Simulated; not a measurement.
# BeK3As2Tb, PBEsol +U: a self-consistent calculation at fixed positions

Program: an electronic-structure code (development build), plane waves with its own PAW datasets. The cell is a crystal's, with a point defect. It was generated, and needn't be a real material.

## Input

Lengths are in Å, energies in eV and positions fractional. Keys for the starting density, mixing and convergence are left out.

```yaml
crystal:
  lattice:
    - [2.858073, 4.767217, 0.143303]
    - [-2.774398, 4.718907, 0.032244]
    - [0.140241, -3.008602, 8.263949]
  atoms:
    - { symbol: Be, position: [0.001133, 0.002835, 0.996513] }
    - { symbol: K, position: [0.370119, 0.381045, 0.120945] }
    - { symbol: K, position: [0.610226, 0.611467, 0.860689] }
    - { symbol: As, position: [0.081311, 0.094293, 0.256804] }
    - { symbol: As, position: [0.914615, 0.932678, 0.755514] }
    - { symbol: K, position: [0.209026, 0.209149, 0.626957] }
    - { symbol: Tb, position: [0.804869, 0.794551, 0.381305] }
kpoints:
  mp_grid: { grid: [4, 4, 2], shift: [0.0, 0.0, 0.0] }
magnetization:
  spin_polarized: false
scf:
  occupations: { method: fermi_dirac }
hamiltonian:
  pseudopotentials: { kind: paw }
  xc: pbesol
  hubbard: { projectors: atomic, sites: [{ species: Tb, l: f, u_eff: 4.2 }] }
basis:
  ecutwfc: 420
```

## Result

- Free energy: -24096.5178 eV per cell, -3442.3597 eV per atom (its zero depends on the PAW datasets)
- Energy extrapolated to zero smearing: -24096.3995 eV per cell
- Valence electrons: 78
- k-points at the start of the run: 20
- Spin: not polarised

Electrons near each atom are the smooth valence density's integral over a sphere (radii in Å: Be 1.31, K 1.40, As 1.40, Tb 1.40). The spheres may overlap, only waves up to 11 Å⁻¹ are summed, and the values aren't ionic charges.

| Atom | Electrons |
|---|---|
| Be 1 | 2.04 |
| K 2 | 7.86 |
| K 3 | 7.86 |
| As 4 | 14.05 |
| As 5 | 14.16 |
| K 6 | 7.88 |
| Tb 7 | 16.76 |

Eigenvalues of the Hubbard occupation matrices (for one spin):

- Tb 7 4f: 0.00 0.00 0.40 1.00 1.00 1.00 1.00

Long-wave Fourier components of the smooth valence density, as its integral over the cell times exp(-iG·r), in electrons:

| h k l | d, Å | Re | Im |
|---|---|---|---|
| 0 0 1 | 8.313 | -5.86 | -5.32 |
| 1 0 0 | 4.833 | 20.3 | 7.29 |
| 0 1 0 | 4.705 | 19.0 | 5.73 |
| 1 1 -1 | 4.626 | 18.5 | -9.12 |
| 0 1 -1 | 4.507 | -5.43 | -4.96 |
| 1 1 0 | 4.485 | -2.43 | 4.50 |
| 1 0 -1 | 4.461 | -5.12 | -2.90 |
| 0 0 2 | 4.157 | -23.0 | 9.62 |
| 1 0 1 | 3.943 | -14.6 | -8.49 |
| 0 1 1 | 3.779 | -13.1 | -6.43 |
| 1 1 -2 | 3.709 | -12.9 | 6.51 |
| 1 1 1 | 3.500 | 8.95 | 3.36 |
| 0 1 -2 | 3.487 | 7.39 | -1.65 |
| 1 0 -2 | 3.398 | 7.51 | -3.98 |

This state isn't known to be the ground state.
